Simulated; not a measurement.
# Se4TiZr, PBE: a self-consistent calculation at fixed positions

Program: an electronic-structure code (development build), plane waves with its own PAW datasets. The cell is strained, with displaced atoms. It was generated, and needn't be a real material.

## Input

Lengths are in Å, energies in eV and positions fractional. Keys for the starting density, mixing and convergence are left out.

```yaml
crystal:
  lattice:
    - [5.98251, -0.004175, -0.094089]
    - [-0.002511, 3.569909, -0.068306]
    - [-0.095632, -0.115426, 5.89751]
  atoms:
    - { symbol: Se, position: [0.247123, 0.004869, 0.330516] }
    - { symbol: Se, position: [0.750994, 0.996879, 0.679408] }
    - { symbol: Ti, position: [0.988857, 0.015311, 0.00095] }
    - { symbol: Se, position: [0.254701, 0.51075, 0.824014] }
    - { symbol: Se, position: [0.747831, 0.489731, 0.172751] }
    - { symbol: Zr, position: [0.007236, 0.520044, 0.498564] }
kpoints:
  mp_grid: { grid: [3, 5, 3], shift: [0.5, 0.5, 0.5] }
magnetization:
  spin_polarized: false
scf:
  occupations: { method: fermi_dirac }
  lower_state_search: "off"
hamiltonian:
  pseudopotentials: { kind: paw }
  xc: pbe
basis:
  ecutwfc: 420
```

## Result

- Free energy: -28565.5616 eV per cell, -4760.9269 eV per atom (its zero depends on the PAW datasets)
- Energy extrapolated to zero smearing: -28565.5452 eV per cell
- Valence electrons: 88
- k-points at the start of the run: 23
- Spin: not polarised

Electrons near each atom are the smooth valence density's integral over a sphere (radii in Å: Se 1.40, Ti 1.40, Zr 1.40). The spheres may overlap, only waves up to 11 Å⁻¹ are summed, and the values aren't ionic charges.

| Atom | Electrons |
|---|---|
| Se 1 | 15.28 |
| Se 2 | 15.26 |
| Ti 3 | 11.20 |
| Se 4 | 15.19 |
| Se 5 | 15.23 |
| Zr 6 | 10.56 |

Long-wave Fourier components of the smooth valence density, as its integral over the cell times exp(-iG·r), in electrons:

| h k l | d, Å | Re | Im |
|---|---|---|---|
| 1 0 0 | 5.980 | 19.7 | 0.27 |
| 0 0 1 | 5.892 | 0.58 | 0.40 |
| 1 0 -1 | 4.266 | 0.48 | 2.42 |
| 1 0 1 | 4.132 | 0.49 | 1.51 |
| 0 1 0 | 3.568 | 1.18 | 0.01 |
| 0 1 -1 | 3.106 | -5.01 | -1.68 |
| 1 -1 0 | 3.067 | 1.07 | 0.76 |
| 1 1 0 | 3.061 | 3.06 | 0.84 |
| 0 1 1 | 3.001 | -8.59 | -1.17 |
| 2 0 0 | 2.990 | -30.4 | 0.57 |
| 0 0 2 | 2.946 | -12.1 | 0.56 |
| 1 1 -1 | 2.773 | 49.8 | -0.90 |
| 1 -1 1 | 2.740 | -25.4 | 1.87 |
| 1 -1 -1 | 2.702 | 47.0 | 1.97 |

This state isn't known to be the ground state.
